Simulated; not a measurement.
# Na4Be2As4, r2SCAN: a self-consistent calculation at fixed positions

Program: an electronic-structure code (development build), plane waves with its own PAW datasets. The cell is a known structure type with other elements put in, at an estimated volume. It was generated, and needn't be a real material.

## Input

Lengths are in Å, energies in eV and positions fractional. Keys for the starting density, mixing and convergence are left out.

```yaml
crystal:
  lattice:
    - [0.0, 0.0, 5.724319]
    - [5.809992, -3.07197, 2.86216]
    - [5.809992, 3.07197, -2.86216]
  atoms:
    - { symbol: Na, position: [0.337, 0.0186, 0.6926] }
    - { symbol: Na, position: [0.663, 0.9814, 0.3074] }
    - { symbol: Na, position: [0.163, 0.6926, 0.0186] }
    - { symbol: Na, position: [0.837, 0.3074, 0.9814] }
    - { symbol: Be, position: [0.25, 0.5, 0.5] }
    - { symbol: Be, position: [0.75, 0.5, 0.5] }
    - { symbol: As, position: [0.3269, 0.7761, 0.4299] }
    - { symbol: As, position: [0.6731, 0.2239, 0.5701] }
    - { symbol: As, position: [0.1731, 0.4299, 0.7761] }
    - { symbol: As, position: [0.8269, 0.5701, 0.2239] }
kpoints:
  mp_grid: { grid: [4, 4, 4], shift: [0.0, 0.0, 0.0] }
magnetization:
  spin_polarized: false
scf:
  occupations: { method: cold, width: 0.0185 }
  lower_state_search: "off"
hamiltonian:
  pseudopotentials: { kind: paw }
  xc: r2scan
basis:
  ecutwfc: 500
```

## Result

- Free energy: -25601.5218 eV per cell, -2560.1522 eV per atom (its zero depends on the PAW datasets)
- Energy extrapolated to zero smearing: -25601.5217 eV per cell
- Valence electrons: 100
- k-points at the start of the run: 18
- Spin: not polarised

Electrons near each atom are the smooth valence density's integral over a sphere (radii in Å: Na 1.40, Be 1.31, As 1.40). The spheres may overlap, only waves up to 11 Å⁻¹ are summed, and the values aren't ionic charges.

| Atom | Electrons |
|---|---|
| Na 1 | 8.28 |
| Na 2 | 8.28 |
| Na 3 | 8.28 |
| Na 4 | 8.28 |
| Be 5 | 2.54 |
| Be 6 | 2.54 |
| As 7 | 14.16 |
| As 8 | 14.16 |
| As 9 | 14.16 |
| As 10 | 14.16 |

Long-wave Fourier components of the smooth valence density, as its integral over the cell times exp(-iG·r), in electrons:

| h k l | d, Å | Re | Im |
|---|---|---|---|
| 0 1 1 | 5.810 | 9.71 | 0.00 |
| 0 0 1 | 5.431 | -12.1 | 0.00 |
| 0 1 0 | 5.431 | -12.1 | 0.00 |
| 1 0 -2 | 3.397 | -14.1 | 0.00 |
| 1 1 1 | 3.397 | -14.1 | 0.00 |
| 1 2 0 | 3.397 | 14.1 | 0.00 |
| 1 -1 -1 | 3.397 | 14.1 | 0.00 |
| 0 1 2 | 3.277 | -7.22 | 0.00 |
| 0 2 1 | 3.277 | -7.22 | 0.00 |
| 0 1 -1 | 3.072 | -34.5 | 0.00 |
| 0 2 2 | 2.905 | -55.5 | 0.00 |
| 2 1 -1 | 2.862 | 64.1 | 0.00 |
| 0 0 2 | 2.716 | -2.17 | 0.00 |
| 0 2 0 | 2.716 | -2.17 | 0.00 |

This state isn't known to be the ground state.
